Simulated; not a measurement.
# Sb4Ce4Te4, PBE: a self-consistent calculation at fixed positions

Program: an electronic-structure code (development build), plane waves with its own PAW datasets. The cell is disordered. It was generated, and needn't be a real material.

## Input

Lengths are in Å, energies in eV and positions fractional. Keys for the starting density, mixing and convergence are left out.

```yaml
crystal:
  lattice:
    - [6.980042, -2.312552, 1.536854]
    - [0.18072, 7.381291, -0.220496]
    - [0.09251, -0.183215, 7.370257]
  atoms:
    - { symbol: Sb, position: [0.1634, 0.498974, 0.097202] }
    - { symbol: Sb, position: [0.335636, 0.230211, 0.190301] }
    - { symbol: Sb, position: [0.690994, 0.466721, 0.308484] }
    - { symbol: Sb, position: [0.633692, 0.07736, 0.212222] }
    - { symbol: Ce, position: [0.935674, 0.24473, 0.475821] }
    - { symbol: Ce, position: [0.054315, 0.79914, 0.404833] }
    - { symbol: Ce, position: [0.666967, 0.712619, 0.967353] }
    - { symbol: Ce, position: [0.351444, 0.4708, 0.662759] }
    - { symbol: Te, position: [0.636295, 0.272675, 0.86084] }
    - { symbol: Te, position: [0.43887, 0.924537, 0.57555] }
    - { symbol: Te, position: [0.309491, 0.890387, 0.9719] }
    - { symbol: Te, position: [0.015198, 0.090485, 0.015933] }
kpoints:
  mp_grid: { grid: [3, 3, 3], shift: [0.0, 0.5, 0.5] }
magnetization:
  spin_polarized: false
scf:
  occupations: { method: fermi_dirac }
  lower_state_search: "off"
hamiltonian:
  pseudopotentials: { kind: paw }
  xc: pbe
basis:
  ecutwfc: 420
```

## Result

- Free energy: -80160.8620 eV per cell, -6680.0718 eV per atom (its zero depends on the PAW datasets)
- Energy extrapolated to zero smearing: -80160.2243 eV per cell
- Valence electrons: 172
- k-points at the start of the run: 14
- Spin: not polarised

Electrons near each atom are the smooth valence density's integral over a sphere (radii in Å: Sb 1.40, Ce 1.40, Te 1.40). The spheres may overlap, only waves up to 11 Å⁻¹ are summed, and the values aren't ionic charges.

| Atom | Electrons |
|---|---|
| Sb 1 | 13.20 |
| Sb 2 | 13.27 |
| Sb 3 | 13.21 |
| Sb 4 | 13.26 |
| Ce 5 | 9.36 |
| Ce 6 | 9.30 |
| Ce 7 | 9.31 |
| Ce 8 | 9.30 |
| Te 9 | 14.19 |
| Te 10 | 14.15 |
| Te 11 | 14.22 |
| Te 12 | 14.19 |

Long-wave Fourier components of the smooth valence density, as the integral over the cell of the density times exp(-iG·r), in electrons:

| h k l | d, Å | Re | Im |
|---|---|---|---|
| 0 0 1 | 7.186 | 25.7 | -23.9 |
| 0 1 0 | 7.067 | 12.0 | -21.4 |
| 1 0 0 | 7.015 | -19.8 | -8.47 |
| 1 -1 0 | 5.894 | -17.1 | -6.47 |
| 1 0 1 | 5.675 | 3.93 | -18.6 |
| 0 1 1 | 5.068 | -4.54 | -4.92 |
| 0 1 -1 | 5.010 | 17.8 | -8.94 |
| 1 -1 1 | 5.002 | 1.10 | -2.36 |
| 1 0 -1 | 4.549 | -2.09 | 2.55 |
| 1 1 0 | 4.389 | 8.24 | -5.35 |
| 1 -1 -1 | 4.213 | 14.8 | 6.49 |
| 1 1 1 | 4.010 | 11.5 | 15.1 |
| 1 -2 0 | 3.597 | -18.3 | 5.86 |
| 0 0 2 | 3.593 | 15.3 | -6.17 |

This state isn't known to be the ground state. Spin polarisation was switched off, and a magnetic state may lie much lower.
